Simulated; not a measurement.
# Sm2Au4, r2SCANh: a self-consistent calculation at fixed positions

Program: an electronic-structure code (development build), plane waves with its own PAW datasets. The cell is a known structure type with other elements put in, at an estimated volume. It was generated, and needn't be a real material.

## Input

Lengths are in Å, energies in eV and positions fractional. Keys for the starting density, mixing and convergence are left out.

```yaml
crystal:
  lattice:
    - [0.0, 4.373645, 4.373645]
    - [4.373645, 0.0, 4.373645]
    - [4.373645, 4.373645, 0.0]
  atoms:
    - { symbol: Sm, position: [0.0, 0.0, 0.0] }
    - { symbol: Sm, position: [0.25, 0.25, 0.25] }
    - { symbol: Au, position: [0.625, 0.625, 0.625] }
    - { symbol: Au, position: [0.125, 0.625, 0.625] }
    - { symbol: Au, position: [0.625, 0.625, 0.125] }
    - { symbol: Au, position: [0.625, 0.125, 0.625] }
kpoints:
  mp_grid: { grid: [2, 2, 2], shift: [0, 0, 0] }
magnetization:
  spin_polarized: false
scf:
  occupations: { method: fermi_dirac }
hamiltonian:
  pseudopotentials: { kind: paw }
  xc: r2scanh
basis:
  ecutwfc: 500
```

## Result

The hybrid ran on the mesh above. Its free energy and density were then corrected to a 4×4×4 mesh, by adding the change that an r2SCAN run showed between the two meshes.

- Free energy: -69154.5267 eV per cell, -11525.7544 eV per atom (its zero depends on the PAW datasets)
- Valence electrons: 108
- Spin: not polarised

Electrons near each atom are the smooth valence density's integral over a sphere (radii in Å: Sm 1.40, Au 1.40). The spheres may overlap, only waves up to 11 Å⁻¹ are summed, and the values aren't ionic charges.

| Atom | Electrons |
|---|---|
| Sm 1 | 13.61 |
| Sm 2 | 13.61 |
| Au 3 | 17.72 |
| Au 4 | 17.72 |
| Au 5 | 17.72 |
| Au 6 | 17.72 |

Long-wave Fourier components of the smooth valence density, as its integral over the cell times exp(-iG·r), in electrons:

| h k l | d, Å | Re | Im |
|---|---|---|---|
| 0 0 1 | 5.050 | -10.3 | 10.3 |
| 0 1 0 | 5.050 | -10.3 | 10.3 |
| 1 0 0 | 5.050 | -10.3 | 10.3 |
| 1 1 1 | 5.050 | -10.3 | -10.3 |
| 1 2 1 | 3.093 | 17.9 | 0.00 |
| 2 1 1 | 3.093 | 17.9 | 0.00 |
| 0 1 -1 | 3.093 | 17.9 | -0.01 |
| 1 0 -1 | 3.093 | 17.9 | -0.01 |
| 1 1 2 | 3.093 | 17.9 | 0.01 |
| 1 -1 0 | 3.093 | 17.9 | 0.00 |
| 0 1 2 | 2.637 | 22.4 | 22.4 |
| 0 2 1 | 2.637 | 22.4 | 22.4 |
| 1 0 2 | 2.637 | 22.4 | 22.4 |
| 1 1 -1 | 2.637 | 22.4 | -22.4 |

This state isn't known to be the ground state.
